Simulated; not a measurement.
# Lu6Sb2Fe, a composed functional: a self-consistent calculation at fixed positions

Program: an electronic-structure code (development build), plane waves with its own PAW datasets. The cell is strained, with displaced atoms. It was generated, and needn't be a real material.

## Input

Lengths are in Å, energies in eV and positions fractional. Keys for the starting density, mixing and convergence are left out.

```yaml
crystal:
  lattice:
    - [8.029736, 0.122773, -0.029755]
    - [-3.908543, 6.816887, -0.017944]
    - [-0.015327, -0.019522, 4.239725]
  atoms:
    - { symbol: Lu, position: [0.603191, 0.00198, 0.481857] }
    - { symbol: Lu, position: [0.409751, 0.407139, 0.500727] }
    - { symbol: Lu, position: [0.996942, 0.612728, 0.500714] }
    - { symbol: Sb, position: [0.321078, 0.648313, 0.024476] }
    - { symbol: Sb, position: [0.676536, 0.339013, 0.960343] }
    - { symbol: Lu, position: [0.260728, 0.013871, 0.018317] }
    - { symbol: Lu, position: [0.780205, 0.776112, 0.022906] }
    - { symbol: Lu, position: [0.98168, 0.233803, 0.000323] }
    - { symbol: Fe, position: [0.977906, 0.995067, 0.519369] }
kpoints:
  mp_grid: { grid: [2, 2, 3], shift: [0, 0, 0] }
magnetization:
  spin_polarized: false
scf:
  occupations: { method: methfessel_paxton, width: 0.028 }
hamiltonian:
  pseudopotentials: { kind: paw }
  xc:
    exchange: pbe
    correlation: pbe
    exx: { coeff: 0.233, omega: 0.138 }
basis:
  ecutwfc: 420
```

## Result

The hybrid ran on the mesh above. Its free energy and density were then corrected to a 3×3×4 mesh, by adding the change that a PBE run showed between the two meshes.

- Free energy: -105852.4589 eV per cell, -11761.3843 eV per atom (its zero depends on the PAW datasets)
- Valence electrons: 196
- k-points at the start of the run: 8
- Spin: not polarised

Electrons near each atom are the smooth valence density's integral over a sphere (radii in Å: Lu 1.40, Sb 1.40, Fe 1.40). The spheres may overlap, only waves up to 11 Å⁻¹ are summed, and the values aren't ionic charges.

| Atom | Electrons |
|---|---|
| Lu 1 | 22.76 |
| Lu 2 | 22.72 |
| Lu 3 | 22.76 |
| Sb 4 | 13.28 |
| Sb 5 | 13.33 |
| Lu 6 | 22.80 |
| Lu 7 | 22.93 |
| Lu 8 | 22.90 |
| Fe 9 | 15.65 |

Long-wave Fourier components of the smooth valence density, as its integral over the cell times exp(-iG·r), in electrons:

| h k l | d, Å | Re | Im |
|---|---|---|---|
| 1 0 0 | 7.027 | 14.1 | 6.29 |
| 0 1 0 | 6.876 | 15.3 | -0.31 |
| 1 -1 0 | 6.841 | 12.2 | -0.52 |
| 0 0 1 | 4.239 | 8.41 | -4.65 |
| 1 1 0 | 4.034 | -5.40 | 14.0 |
| 2 -1 0 | 4.013 | -9.09 | -0.03 |
| 1 -2 0 | 3.929 | -9.58 | 4.07 |
| 1 0 -1 | 3.648 | 13.9 | -4.11 |
| 0 1 -1 | 3.624 | 5.26 | -0.53 |
| 1 0 1 | 3.613 | 9.68 | 0.69 |
| 1 -1 -1 | 3.606 | 4.14 | 0.59 |
| 1 -1 1 | 3.601 | 9.23 | 0.49 |
| 0 1 1 | 3.594 | 16.8 | -8.02 |
| 2 0 0 | 3.513 | 13.4 | 16.6 |

This state isn't known to be the ground state.
